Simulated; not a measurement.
# O2YRb, PBE: a self-consistent calculation at fixed positions

Program: an electronic-structure code (development build), plane waves with its own PAW datasets. The cell is a crystal's, with a point defect. It was generated, and needn't be a real material.

## Input

Lengths are in Å, energies in eV and positions fractional. Keys for the starting density, mixing and convergence are left out.

```yaml
crystal:
  lattice:
    - [1.689519, 2.938222, -0.005844]
    - [-1.706988, 2.948307, 0.014112]
    - [-0.031691, -1.953204, 6.320251]
  atoms:
    - { symbol: O, position: [0.208766, 0.221836, 0.65326] }
    - { symbol: O, position: [0.752448, 0.823258, 0.36319] }
    - { symbol: "Y", position: [0.493851, 0.475006, 0.493999] }
    - { symbol: Rb, position: [0.938375, 0.080137, 0.005537] }
kpoints:
  mp_grid: { grid: [6, 6, 3], shift: [0.5, 0.0, 0.5] }
magnetization:
  spin_polarized: false
scf:
  occupations: { method: gaussian, width: 0.0433 }
  lower_state_search: "off"
hamiltonian:
  pseudopotentials: { kind: paw }
  xc: pbe
basis:
  ecutwfc: 420
```

## Result

- Free energy: -8255.4211 eV per cell, -2063.8553 eV per atom (its zero depends on the PAW datasets)
- Energy extrapolated to zero smearing: -8255.4211 eV per cell
- Valence electrons: 32
- k-points at the start of the run: 54
- Spin: not polarised

Electrons near each atom are the smooth valence density's integral over a sphere (radii in Å: O 0.95, Y 1.40, Rb 1.40). The spheres may overlap, only waves up to 11 Å⁻¹ are summed, and the values aren't ionic charges.

| Atom | Electrons |
|---|---|
| O 1 | 5.74 |
| O 2 | 5.81 |
| Y 3 | 9.55 |
| Rb 4 | 7.53 |

Long-wave Fourier components of the smooth valence density, as the integral over the cell of the density times exp(-iG·r), in electrons:

| h k l | d, Å | Re | Im |
|---|---|---|---|
| 0 0 1 | 6.323 | -8.88 | -0.18 |
| 0 0 2 | 3.161 | 7.59 | 0.38 |
| 0 1 0 | 2.920 | 1.26 | -3.14 |
| 1 1 -1 | 2.907 | 0.76 | -1.08 |
| 1 0 0 | 2.896 | -0.19 | 1.46 |
| 1 1 0 | 2.813 | 0.71 | 0.67 |
| 1 0 -1 | 2.810 | 0.87 | 0.25 |
| 0 1 -1 | 2.807 | 0.03 | -0.38 |
| 0 1 1 | 2.518 | 11.4 | -1.72 |
| 1 1 -2 | 2.498 | 12.6 | 0.80 |
| 1 0 1 | 2.485 | 12.7 | 1.80 |
| 1 0 -2 | 2.331 | 5.25 | 2.86 |
| 1 1 1 | 2.329 | 5.55 | -1.77 |
| 0 1 -2 | 2.315 | 4.79 | -1.67 |

This state isn't known to be the ground state.
